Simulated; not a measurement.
# O6Cu2Sr2, r2SCAN: a self-consistent calculation at fixed positions

Program: an electronic-structure code (development build), plane waves with its own PAW datasets. The cell is a known structure type with other elements put in, at an estimated volume. It was generated, and needn't be a real material.

## Input

Lengths are in Å, energies in eV and positions fractional. Keys for the starting density, mixing and convergence are left out.

```yaml
crystal:
  lattice:
    - [3.82964507, 0.0, 0.0]
    - [0.0, 7.65929015, 0.0]
    - [0.0, 0.0, 3.82964507]
  atoms:
    - { symbol: O, position: [0.5, 0.0, 0.0] }
    - { symbol: O, position: [0.5, 0.5, 0.0] }
    - { symbol: O, position: [0.0, 0.25, 0.0] }
    - { symbol: O, position: [0.0, 0.75, 0.0] }
    - { symbol: O, position: [0.0, 0.0, 0.5] }
    - { symbol: O, position: [0.0, 0.5, 0.5] }
    - { symbol: Cu, position: [0.0, 0.0, 0.0] }
    - { symbol: Cu, position: [0.0, 0.5, 0.0] }
    - { symbol: Sr, position: [0.5, 0.25, 0.5] }
    - { symbol: Sr, position: [0.5, 0.75, 0.5] }
kpoints:
  mp_grid: { grid: [5, 3, 5], shift: [0.0, 0.0, 0.0] }
magnetization:
  spin_polarized: true
scf:
  occupations: { method: fermi_dirac }
hamiltonian:
  pseudopotentials: { kind: paw }
  xc: r2scan
basis:
  ecutwfc: 500
```

## Result

- Free energy: -23783.9989 eV per cell, -2378.3999 eV per atom (its zero depends on the PAW datasets)
- Energy extrapolated to zero smearing: -23783.9151 eV per cell
- Valence electrons: 94
- k-points at the start of the run: 12
- Spin: collinear, with every site's spin moment under 0.01 μB

Electrons near each atom are the smooth valence density's integral over a sphere (radii in Å: O 0.95, Cu 1.40, Sr 1.40). The spheres may overlap, only waves up to 11 Å⁻¹ are summed, and the values aren't ionic charges.

| Atom | Electrons |
|---|---|
| O 1 | 5.63 |
| O 2 | 5.63 |
| O 3 | 5.63 |
| O 4 | 5.63 |
| O 5 | 5.63 |
| O 6 | 5.63 |
| Cu 7 | 19.68 |
| Cu 8 | 19.68 |
| Sr 9 | 8.09 |
| Sr 10 | 8.09 |

Long-wave Fourier components of the smooth valence density, as its integral over the cell times exp(-iG·r), in electrons:

| h k l | d, Å | Re | Im |
|---|---|---|---|
| 0 2 0 | 3.830 | 29.5 | 0.00 |
| 0 0 1 | 3.830 | 29.5 | 0.00 |
| 1 0 0 | 3.830 | 29.5 | 0.00 |
| 0 2 1 | 2.708 | 27.0 | 0.00 |
| 0 2 -1 | 2.708 | 27.0 | 0.00 |
| 1 2 0 | 2.708 | 27.0 | 0.00 |
| 1 -2 0 | 2.708 | 27.0 | 0.00 |
| 1 0 1 | 2.708 | 27.0 | 0.00 |
| 1 0 -1 | 2.708 | 27.0 | 0.00 |
| 1 2 1 | 2.211 | -2.01 | 0.00 |
| 1 2 -1 | 2.211 | -2.01 | 0.00 |
| 1 -2 1 | 2.211 | -2.01 | 0.00 |
| 1 -2 -1 | 2.211 | -2.01 | 0.00 |
| 0 4 0 | 1.915 | 42.8 | 0.00 |

This state isn't known to be the ground state.
